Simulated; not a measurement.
# Co3NbCl4, PBEsol with spin-orbit coupling: a self-consistent calculation at fixed positions

Program: an electronic-structure code (development build), plane waves with its own PAW datasets. The cell is a known structure type with other elements put in, at an estimated volume. It was generated, and needn't be a real material.

## Input

Lengths are in Å, energies in eV and positions fractional. Keys for the starting density, mixing and convergence are left out.

```yaml
crystal:
  lattice:
    - [5.79808896, 0.0, 0.0]
    - [0.0, 5.79808896, 0.0]
    - [0.0, 0.0, 5.79808896]
  atoms:
    - { symbol: Co, position: [0.5, 0.0, 0.0], spin: 3, spin_axis: [0.0, 0.0, 1.0] }
    - { symbol: Co, position: [0.0, 0.5, 0.0], spin: 3, spin_axis: [0.0, 0.0, 1.0] }
    - { symbol: Co, position: [0.0, 0.0, 0.5], spin: 3, spin_axis: [0.0, 0.0, 1.0] }
    - { symbol: Nb, position: [0.0, 0.0, 0.0], spin: 1, spin_axis: [0.0, 0.0, 1.0] }
    - { symbol: Cl, position: [0.2426, 0.2426, 0.2426] }
    - { symbol: Cl, position: [0.2426, 0.7574, 0.7574] }
    - { symbol: Cl, position: [0.7574, 0.7574, 0.2426] }
    - { symbol: Cl, position: [0.7574, 0.2426, 0.7574] }
kpoints:
  mp_grid: { grid: [3, 3, 3], shift: [0.0, 0.0, 0.0] }
magnetization:
  noncollinear: true
  spin_orbit: true
scf:
  occupations: { method: gaussian, width: 0.1176 }
hamiltonian:
  pseudopotentials: { kind: paw_fr }
  xc: pbesol
basis:
  ecutwfc: 420
```

## Result

- Free energy: -24017.2154 eV per cell, -3002.1519 eV per atom (its zero depends on the PAW datasets)
- Energy extrapolated to zero smearing: -24017.1697 eV per cell
- Valence electrons: 92
- k-points at the start of the run: 7
- Spin: spinor wavefunctions
- Total spin moment of the cell: about (0.0, 0.0, 2.1) μB

Electrons near each atom are the smooth valence density's integral over a sphere (radii in Å: Co 1.39, Nb 1.40, Cl 1.28). The spheres may overlap, only waves up to 11 Å⁻¹ are summed, and the values aren't ionic charges. The spin moments are the program's own, under a smooth weight round each atom that overlaps its neighbours', so an atom can show some of a neighbour's spin and they needn't add up to the total.

| Atom | Electrons | Spin moment (x, y, z), μB |
|---|---|---|
| Co 1 | 16.25 | 0.00, 0.00, 1.13 |
| Co 2 | 16.25 | 0.00, 0.00, 1.13 |
| Co 3 | 16.25 | 0.00, 0.00, 1.13 |
| Nb 4 | 11.36 | 0.00, 0.00, -0.75 |
| Cl 5 | 6.24 | 0.00, 0.00, -0.02 |
| Cl 6 | 6.24 | 0.00, 0.00, -0.02 |
| Cl 7 | 6.24 | 0.00, 0.00, -0.02 |
| Cl 8 | 6.24 | 0.00, 0.00, -0.02 |

Long-wave Fourier components of the smooth valence density, as its integral over the cell times exp(-iG·r), in electrons:

| h k l | d, Å | Re | Im |
|---|---|---|---|
| 0 0 1 | 5.798 | 27.2 | 0.00 |
| 0 1 0 | 5.798 | 27.2 | 0.00 |
| 1 0 0 | 5.798 | 27.2 | 0.00 |
| 0 1 1 | 4.100 | -5.35 | 0.00 |
| 0 1 -1 | 4.100 | -5.35 | 0.00 |
| 1 0 1 | 4.100 | -5.35 | 0.00 |
| 1 0 -1 | 4.100 | -5.35 | 0.00 |
| 1 1 0 | 4.100 | -5.35 | 0.00 |
| 1 -1 0 | 4.100 | -5.35 | 0.00 |
| 1 1 1 | 3.348 | -32.2 | 15.6 |
| 1 1 -1 | 3.348 | -32.2 | -15.6 |
| 1 -1 1 | 3.348 | -32.2 | -15.6 |
| 1 -1 -1 | 3.348 | -32.2 | 15.6 |
| 0 0 2 | 2.899 | 30.7 | 0.00 |

This state isn't known to be the ground state.
